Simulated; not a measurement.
# FeSnRu2, PBE: a self-consistent calculation at fixed positions

Program: an electronic-structure code (development build), plane waves with its own PAW datasets. The cell is strained, with displaced atoms. It was generated, and needn't be a real material.

## Input

Lengths are in Å, energies in eV and positions fractional. Keys for the starting density, mixing and convergence are left out.

```yaml
crystal:
  lattice:
    - [0.04634, 3.247597, 3.339267]
    - [3.19339, 0.214145, 3.171462]
    - [3.315766, 3.202169, 0.091768]
  atoms:
    - { symbol: Fe, position: [0.988498, 0.008213, 0.002512] }
    - { symbol: Sn, position: [0.4985, 0.507433, 0.510429] }
    - { symbol: Ru, position: [0.246943, 0.270349, 0.244689] }
    - { symbol: Ru, position: [0.762841, 0.751964, 0.721515] }
kpoints:
  mp_grid: { grid: [5, 5, 5], shift: [0.0, 0.5, 0.0] }
magnetization:
  spin_polarized: false
scf:
  occupations: { method: fermi_dirac }
  lower_state_search: "off"
hamiltonian:
  pseudopotentials: { kind: paw }
  xc: pbe
basis:
  ecutwfc: 420
```

## Result

- Free energy: -22260.5720 eV per cell, -5565.1430 eV per atom (its zero depends on the PAW datasets)
- Energy extrapolated to zero smearing: -22260.4296 eV per cell
- Valence electrons: 62
- k-points at the start of the run: 63
- Spin: not polarised

Electrons near each atom are the smooth valence density's integral over a sphere (radii in Å: Fe 1.40, Sn 1.40, Ru 1.40). The spheres may overlap, only waves up to 11 Å⁻¹ are summed, and the values aren't ionic charges.

| Atom | Electrons |
|---|---|
| Fe 1 | 15.53 |
| Sn 2 | 12.49 |
| Ru 3 | 15.06 |
| Ru 4 | 15.06 |

Long-wave Fourier components of the smooth valence density, as the integral over the cell of the density times exp(-iG·r), in electrons:

| h k l | d, Å | Re | Im |
|---|---|---|---|
| 1 1 1 | 3.814 | 5.03 | 1.07 |
| 1 0 0 | 3.738 | 4.24 | 0.79 |
| 0 0 1 | 3.665 | 1.52 | 0.25 |
| 0 1 0 | 3.481 | 1.94 | -0.12 |
| 0 1 1 | 3.227 | 0.09 | -2.53 |
| 1 1 0 | 3.200 | 0.11 | 2.00 |
| 1 0 1 | 3.107 | 0.18 | -1.33 |
| 2 1 1 | 2.328 | 30.3 | -0.21 |
| 1 0 -1 | 2.304 | 29.7 | -0.63 |
| 1 1 2 | 2.302 | 29.6 | 0.43 |
| 1 2 1 | 2.242 | 28.8 | -2.21 |
| 1 -1 0 | 2.179 | 27.8 | 1.96 |
| 0 1 -1 | 2.142 | 27.2 | -2.46 |
| 2 1 0 | 1.977 | 2.65 | 0.99 |

This state isn't known to be the ground state. Spin polarisation was switched off, and a magnetic state may lie much lower.
